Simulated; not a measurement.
# Sb2EuIO4, PBE +U: a self-consistent calculation at fixed positions

Program: an electronic-structure code (development build), plane waves with its own PAW datasets. The cell is a known structure type with other elements put in, then strained and with its atoms displaced. It was generated, and needn't be a real material.

## Input

Lengths are in Å, energies in eV and positions fractional. Keys for the starting density, mixing and convergence are left out.

```yaml
crystal:
  lattice:
    - [3.784505, 0.001763, 0.054557]
    - [0.001763, 3.951229, -0.002372]
    - [0.132947, -0.00578, 9.6576]
  atoms:
    - { symbol: Sb, position: [0.499672, 0.497443, 0.740742] }
    - { symbol: Sb, position: [0.495857, 0.497717, 0.263426] }
    - { symbol: Eu, position: [0.001581, 0.007901, 0.998313] }
    - { symbol: I, position: [0.996422, 0.988258, 0.495999] }
    - { symbol: O, position: [0.496651, 0.990843, 0.851504] }
    - { symbol: O, position: [0.003921, 0.50369, 0.857071] }
    - { symbol: O, position: [0.508099, 0.996257, 0.146763] }
    - { symbol: O, position: [0.998016, 0.488047, 0.143554] }
kpoints:
  mp_grid: { grid: [5, 5, 2], shift: [0.0, 0.0, 0.0] }
magnetization:
  spin_polarized: true
scf:
  occupations: { method: fermi_dirac }
hamiltonian:
  pseudopotentials: { kind: paw }
  xc: pbe
  hubbard:
    projectors: all-electron-ortho-atomic
    sites: [{ species: Eu, l: f, u_eff: 3.18 }]
    double_counting: amf
basis:
  ecutwfc: 420
```

## Result

- Free energy: -31522.6829 eV per cell, -3940.3354 eV per atom (its zero depends on the PAW datasets)
- Energy extrapolated to zero smearing: -31522.6823 eV per cell
- Valence electrons: 88
- k-points at the start of the run: 26
- Spin: collinear, with every site's spin moment under 0.01 μB

Electrons near each atom are the smooth valence density's integral over a sphere (radii in Å: Sb 1.40, Eu 1.40, I 1.40, O 0.95). The spheres may overlap, only waves up to 11 Å⁻¹ are summed, and the values aren't ionic charges.

| Atom | Electrons |
|---|---|
| Sb 1 | 12.90 |
| Sb 2 | 12.86 |
| Eu 3 | 14.78 |
| I 4 | 15.10 |
| O 5 | 5.68 |
| O 6 | 5.68 |
| O 7 | 5.66 |
| O 8 | 5.67 |

Eigenvalues of the Hubbard occupation matrices (spin up; spin down):

- Eu 3 4f: 0.01 0.01 0.01 0.07 1.00 1.00 1.00; 0.01 0.01 0.01 0.07 1.00 1.00 1.00

Long-wave Fourier components of the smooth valence density, as its integral over the cell times exp(-iG·r), in electrons:

| h k l | d, Å | Re | Im |
|---|---|---|---|
| 0 0 1 | 9.655 | 12.1 | -0.20 |
| 0 0 2 | 4.827 | -1.86 | 1.52 |
| 0 1 0 | 3.951 | 3.09 | 0.16 |
| 1 0 0 | 3.783 | 2.98 | -0.04 |
| 0 1 -1 | 3.658 | 1.31 | -1.15 |
| 0 1 1 | 3.655 | 0.35 | -1.47 |
| 1 0 1 | 3.557 | 1.41 | -0.54 |
| 1 0 -1 | 3.489 | 1.03 | -0.05 |
| 0 0 3 | 3.218 | -13.9 | -0.74 |
| 0 1 -2 | 3.059 | 37.7 | 0.29 |
| 0 1 2 | 3.056 | 36.5 | 0.72 |
| 1 0 2 | 3.019 | 38.2 | 0.64 |
| 1 0 -2 | 2.938 | 36.3 | 0.05 |
| 1 1 0 | 2.734 | 17.3 | 0.46 |

This state isn't known to be the ground state.
